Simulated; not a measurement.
# O7Zn2V2, a composed functional: a self-consistent calculation at fixed positions

Program: an electronic-structure code (development build), plane waves with its own PAW datasets. The cell is strained, with displaced atoms. It was generated, and needn't be a real material. It carries a charge of -1 e.

## Input

Lengths are in Å, energies in eV and positions fractional. Keys for the starting density, mixing and convergence are left out.

```yaml
crystal:
  lattice:
    - [3.49148164, 4.20781099, 0.04296493]
    - [3.44273754, -4.16777099, 0.00997592]
    - [1.54177928, -0.00956682, -4.79596255]
  atoms:
    - { symbol: O, position: [0.41975797, 0.41382, 0.79470674] }
    - { symbol: O, position: [0.59502814, 0.60013679, 0.20310675] }
    - { symbol: O, position: [0.37439949, 0.05591156, 0.29807075] }
    - { symbol: O, position: [0.9318441, 0.63105891, 0.71416] }
    - { symbol: O, position: [0.61813367, 0.91985888, 0.71859998] }
    - { symbol: O, position: [0.06088873, 0.37107125, 0.29366837] }
    - { symbol: Zn, position: [0.31753705, 0.67821348, 0.50668126] }
    - { symbol: Zn, position: [0.68201787, 0.31510104, 0.50543026] }
    - { symbol: V, position: [0.21903014, 0.22939486, 0.08271755], spin: 2.0 }
    - { symbol: V, position: [0.79291966, 0.78868755, 0.89499767], spin: 2.0 }
    - { symbol: O, position: [0.00449959, 0.00054769, 0.97967427] }
kpoints:
  mp_grid: { grid: [4, 4, 4], shift: [0.0, 0.5, 0.5] }
magnetization:
  spin_polarized: true
scf:
  occupations: { method: fermi_dirac, width: 0.0389 }
hamiltonian:
  pseudopotentials: { kind: paw }
  xc: { exchange: r2scan, correlation: pbe }
total_charge: -1
basis:
  ecutwfc: 500
```

## Result

- Free energy: -16460.8546 eV per cell, -1496.4413 eV per atom (its zero depends on the PAW datasets)
- Energy extrapolated to zero smearing: -16460.8544 eV per cell
- Valence electrons: 93
- k-points at the start of the run: 32
- Spin: collinear
- Total spin moment of the cell: about 1.0 μB

Electrons near each atom are the smooth valence density's integral over a sphere (radii in Å: O 0.95, Zn 1.40, V 1.40). The spheres may overlap, only waves up to 11 Å⁻¹ are summed, and the values aren't ionic charges. The spin moments are the program's own, from other spheres that don't overlap.

| Atom | Electrons | Spin moment, μB |
|---|---|---|
| O 1 | 5.89 | -0.02 |
| O 2 | 5.82 | -0.01 |
| O 3 | 5.77 | 0.00 |
| O 4 | 5.96 | 0.00 |
| O 5 | 5.90 | 0.00 |
| O 6 | 5.85 | -0.01 |
| Zn 7 | 11.29 | 0.01 |
| Zn 8 | 11.22 | 0.01 |
| V 9 | 15.10 | 0.53 |
| V 10 | 16.23 | 0.12 |
| O 11 | 5.97 | -0.01 |

Long-wave Fourier components of the smooth valence density, as the integral over the cell of the density times exp(-iG·r), in electrons:

| h k l | d, Å | Re | Im |
|---|---|---|---|
| 1 0 0 | 5.226 | -5.34 | 0.08 |
| 0 1 0 | 5.159 | -5.76 | 0.78 |
| 0 0 1 | 4.808 | 0.31 | 2.75 |
| 1 -1 0 | 4.188 | 15.4 | 0.54 |
| 1 0 1 | 4.033 | -2.49 | 0.09 |
| 0 1 1 | 4.027 | -3.67 | 0.31 |
| 1 1 0 | 3.309 | -7.37 | 0.29 |
| 1 1 1 | 3.210 | -38.9 | 1.76 |
| 1 0 -1 | 3.190 | 26.6 | -0.76 |
| 1 -1 -1 | 3.170 | 33.5 | -1.65 |
| 0 1 -1 | 3.162 | 26.3 | -0.96 |
| 1 -1 1 | 3.146 | 34.9 | 2.02 |
| 2 0 0 | 2.613 | -9.73 | 0.64 |
| 2 -1 0 | 2.585 | 13.2 | -0.12 |

This state isn't known to be the ground state.
